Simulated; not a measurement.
# Sn2S8Cu4Ba2, PBE: a self-consistent calculation at fixed positions

Program: an electronic-structure code (development build), plane waves with its own PAW datasets. The cell is a known structure type with other elements put in, then strained and with its atoms displaced. It was generated, and needn't be a real material.

## Input

Lengths are in Å, energies in eV and positions fractional. Keys for the starting density, mixing and convergence are left out.

```yaml
crystal:
  lattice:
    - [-10.610931, 0.065874, 0.087296]
    - [0.006744, -5.413053, 3.178832]
    - [-0.059652, 5.517472, 3.352487]
  atoms:
    - { symbol: Sn, position: [0.740557, 0.412734, 0.679819] }
    - { symbol: Sn, position: [0.281584, 0.745564, 0.385992] }
    - { symbol: S, position: [0.757041, 0.095494, 0.334294] }
    - { symbol: S, position: [0.25394, 0.338963, 0.117508] }
    - { symbol: S, position: [0.738444, 0.782946, 0.678398] }
    - { symbol: S, position: [0.25504, 0.695557, 0.797264] }
    - { symbol: S, position: [0.944792, 0.482278, 0.995698] }
    - { symbol: S, position: [0.080163, 0.974044, 0.486898] }
    - { symbol: S, position: [0.568417, 0.484062, 0.983068] }
    - { symbol: S, position: [0.434899, 0.029603, 0.49638] }
    - { symbol: Cu, position: [0.864396, 0.804972, 0.389122] }
    - { symbol: Cu, position: [0.122642, 0.407931, 0.794363] }
    - { symbol: Cu, position: [0.616996, 0.786853, 0.350169] }
    - { symbol: Cu, position: [0.35672, 0.387858, 0.824634] }
    - { symbol: Ba, position: [0.970957, 0.96351, 0.981421] }
    - { symbol: Ba, position: [0.490794, 0.99713, 0.012807] }
kpoints:
  mp_grid: { grid: [2, 3, 3], shift: [0.5, 0.5, 0.5] }
magnetization:
  spin_polarized: false
scf:
  occupations: { method: fermi_dirac }
  lower_state_search: "off"
hamiltonian:
  pseudopotentials: { kind: paw }
  xc: pbe
basis:
  ecutwfc: 420
```

## Result

- Free energy: -57675.5021 eV per cell, -3604.7189 eV per atom (its zero depends on the PAW datasets)
- Energy extrapolated to zero smearing: -57675.4958 eV per cell
- Valence electrons: 172
- k-points at the start of the run: 9
- Spin: not polarised

Electrons near each atom are the smooth valence density's integral over a sphere (radii in Å: Sn 1.40, S 1.32, Cu 1.40, Ba 1.40). The spheres may overlap, only waves up to 11 Å⁻¹ are summed, and the values aren't ionic charges.

| Atom | Electrons |
|---|---|
| Sn 1 | 12.47 |
| Sn 2 | 12.38 |
| S 3 | 5.58 |
| S 4 | 5.38 |
| S 5 | 5.47 |
| S 6 | 5.36 |
| S 7 | 5.33 |
| S 8 | 5.31 |
| S 9 | 5.37 |
| S 10 | 5.49 |
| Cu 11 | 18.55 |
| Cu 12 | 18.65 |
| Cu 13 | 18.58 |
| Cu 14 | 18.73 |
| Ba 15 | 7.37 |
| Ba 16 | 7.36 |

Long-wave Fourier components of the smooth valence density, as its integral over the cell times exp(-iG·r), in electrons:

| h k l | d, Å | Re | Im |
|---|---|---|---|
| 1 0 0 | 10.609 | -3.73 | -0.51 |
| 0 0 1 | 5.684 | -10.1 | 11.9 |
| 0 1 0 | 5.527 | -13.7 | 21.0 |
| 0 1 -1 | 5.463 | -65.0 | 6.81 |
| 2 0 0 | 5.305 | -19.0 | 4.83 |
| 1 0 1 | 5.053 | 23.8 | -16.7 |
| 1 0 -1 | 4.969 | -24.9 | -29.3 |
| 1 1 0 | 4.917 | -24.2 | 18.7 |
| 1 -1 0 | 4.887 | 22.1 | 21.1 |
| 1 -1 1 | 4.880 | 1.84 | 2.85 |
| 1 1 -1 | 4.833 | 4.88 | 9.02 |
| 2 0 1 | 3.918 | 23.1 | -6.26 |
| 2 1 0 | 3.842 | 17.5 | 2.83 |
| 2 0 -1 | 3.840 | 17.2 | 6.60 |

This state isn't known to be the ground state.
